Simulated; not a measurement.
# Se4Rh2Ni, a composed functional: a self-consistent calculation at fixed positions

Program: an electronic-structure code (development build), plane waves with its own PAW datasets. The cell matches entry 4344329 of the Crystallography Open Database, at 0.962 times its volume per atom.

## Input

Lengths are in Å, energies in eV and positions fractional. Keys for the starting density, mixing and convergence are left out.

```yaml
crystal:
  lattice:
    - [6.07885986, 1.80080918, 0.0]
    - [6.07885986, -1.80080918, 0.0]
    - [2.94523178, 0.0, -5.45618879]
  atoms:
    - { symbol: Se, position: [0.118, 0.118, 0.545] }
    - { symbol: Se, position: [0.882, 0.882, 0.455] }
    - { symbol: Se, position: [0.634, 0.634, 0.019] }
    - { symbol: Se, position: [0.366, 0.366, 0.981] }
    - { symbol: Rh, position: [0.734, 0.734, 0.288] }
    - { symbol: Rh, position: [0.266, 0.266, 0.712] }
    - { symbol: Ni, position: [0.0, 0.0, 0.0] }
kpoints:
  mp_grid: { grid: [5, 5, 4], shift: [0.0, 0.0, 0.0] }
magnetization:
  spin_polarized: true
scf:
  occupations: { method: methfessel_paxton, width: 0.0758 }
hamiltonian:
  pseudopotentials: { kind: paw }
  xc:
    exchange: { pbe: { weight: 1.0, kappa: 0.755, mu: 0.1377 } }
    correlation: { lyp: 1.0 }
basis:
  ecutwfc: 420
```

## Result

- Free energy: -40184.9779 eV per cell, -5740.7111 eV per atom (its zero depends on the PAW datasets)
- Energy extrapolated to zero smearing: -40184.9776 eV per cell
- Valence electrons: 116
- k-points at the start of the run: 33
- Spin: collinear, with every site's spin moment under 0.01 μB

Electrons near each atom are the smooth valence density's integral over a sphere (radii in Å: Se 1.40, Rh 1.40, Ni 1.38). The spheres may overlap, only waves up to 11 Å⁻¹ are summed, and the values aren't ionic charges.

| Atom | Electrons |
|---|---|
| Se 1 | 15.29 |
| Se 2 | 15.29 |
| Se 3 | 15.20 |
| Se 4 | 15.20 |
| Rh 5 | 16.61 |
| Rh 6 | 16.61 |
| Ni 7 | 17.79 |

Long-wave Fourier components of the smooth valence density, as its integral over the cell times exp(-iG·r), in electrons:

| h k l | d, Å | Re | Im |
|---|---|---|---|
| 0 0 1 | 5.456 | 10.3 | 0.00 |
| 1 1 0 | 5.349 | -12.8 | 0.00 |
| 1 1 1 | 5.271 | 16.3 | 0.00 |
| 0 1 0 | 3.413 | 13.7 | 0.00 |
| 1 0 0 | 3.413 | 13.7 | 0.00 |
| 1 1 -1 | 3.145 | 15.5 | 0.00 |
| 0 1 1 | 3.114 | 11.5 | 0.00 |
| 1 0 1 | 3.114 | 11.5 | 0.00 |
| 1 1 2 | 3.098 | 17.2 | 0.00 |
| 2 2 1 | 3.039 | 18.3 | 0.00 |
| 0 0 2 | 2.728 | 32.5 | 0.00 |
| 0 1 -1 | 2.715 | -38.9 | 0.00 |
| 1 0 -1 | 2.715 | -38.9 | 0.00 |
| 2 2 0 | 2.675 | -8.65 | 0.00 |

This state isn't known to be the ground state.
